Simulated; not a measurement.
# Ce2Os4, PBE: a self-consistent calculation at fixed positions

Program: an electronic-structure code (development build), plane waves with its own PAW datasets. The cell is a known structure type with other elements put in, then strained and with its atoms displaced. It was generated, and needn't be a real material.

## Input

Lengths are in Å, energies in eV and positions fractional. Keys for the starting density, mixing and convergence are left out.

```yaml
crystal:
  lattice:
    - [0.127924, 3.866968, 3.825812]
    - [3.804093, 0.033371, 3.920365]
    - [3.817427, 3.974854, 0.020037]
  atoms:
    - { symbol: Ce, position: [0.993929, 0.003302, 0.016493] }
    - { symbol: Ce, position: [0.259511, 0.235578, 0.249594] }
    - { symbol: Os, position: [0.628574, 0.629568, 0.626368] }
    - { symbol: Os, position: [0.11411, 0.610948, 0.636003] }
    - { symbol: Os, position: [0.632886, 0.625582, 0.12375] }
    - { symbol: Os, position: [0.633626, 0.129498, 0.599492] }
kpoints:
  mp_grid: { grid: [4, 4, 4], shift: [0.0, 0.0, 0.5] }
magnetization:
  spin_polarized: false
scf:
  occupations: { method: fermi_dirac }
  lower_state_search: "off"
hamiltonian:
  pseudopotentials: { kind: paw }
  xc: pbe
basis:
  ecutwfc: 420
```

## Result

- Free energy: -58690.5868 eV per cell, -9781.7645 eV per atom (its zero depends on the PAW datasets)
- Energy extrapolated to zero smearing: -58690.4480 eV per cell
- Valence electrons: 88
- k-points at the start of the run: 32
- Spin: not polarised

Electrons near each atom are the smooth valence density's integral over a sphere (radii in Å: Ce 1.40, Os 1.40). The spheres may overlap, only waves up to 11 Å⁻¹ are summed, and the values aren't ionic charges.

| Atom | Electrons |
|---|---|
| Ce 1 | 9.50 |
| Ce 2 | 9.48 |
| Os 3 | 14.92 |
| Os 4 | 14.97 |
| Os 5 | 14.95 |
| Os 6 | 14.95 |

Long-wave Fourier components of the smooth valence density, as the integral over the cell of the density times exp(-iG·r), in electrons:

| h k l | d, Å | Re | Im |
|---|---|---|---|
| 1 1 1 | 4.501 | -8.41 | -11.9 |
| 0 0 1 | 4.466 | -10.3 | 8.16 |
| 0 1 0 | 4.446 | -9.72 | 8.84 |
| 1 0 0 | 4.302 | -8.45 | 11.6 |
| 1 0 1 | 3.902 | 1.33 | -0.01 |
| 1 1 0 | 3.861 | -2.00 | -0.26 |
| 0 1 1 | 3.744 | -1.73 | -1.45 |
| 0 1 -1 | 2.772 | 7.72 | 3.50 |
| 1 1 2 | 2.753 | 7.30 | 2.39 |
| 1 2 1 | 2.730 | 7.29 | 1.43 |
| 2 1 1 | 2.717 | 7.47 | -1.46 |
| 1 -1 0 | 2.652 | 6.92 | -0.29 |
| 1 0 -1 | 2.647 | 6.81 | -2.15 |
| 1 0 2 | 2.373 | 11.0 | 12.9 |

This state isn't known to be the ground state. Spin polarisation was switched off, and a magnetic state may lie much lower.
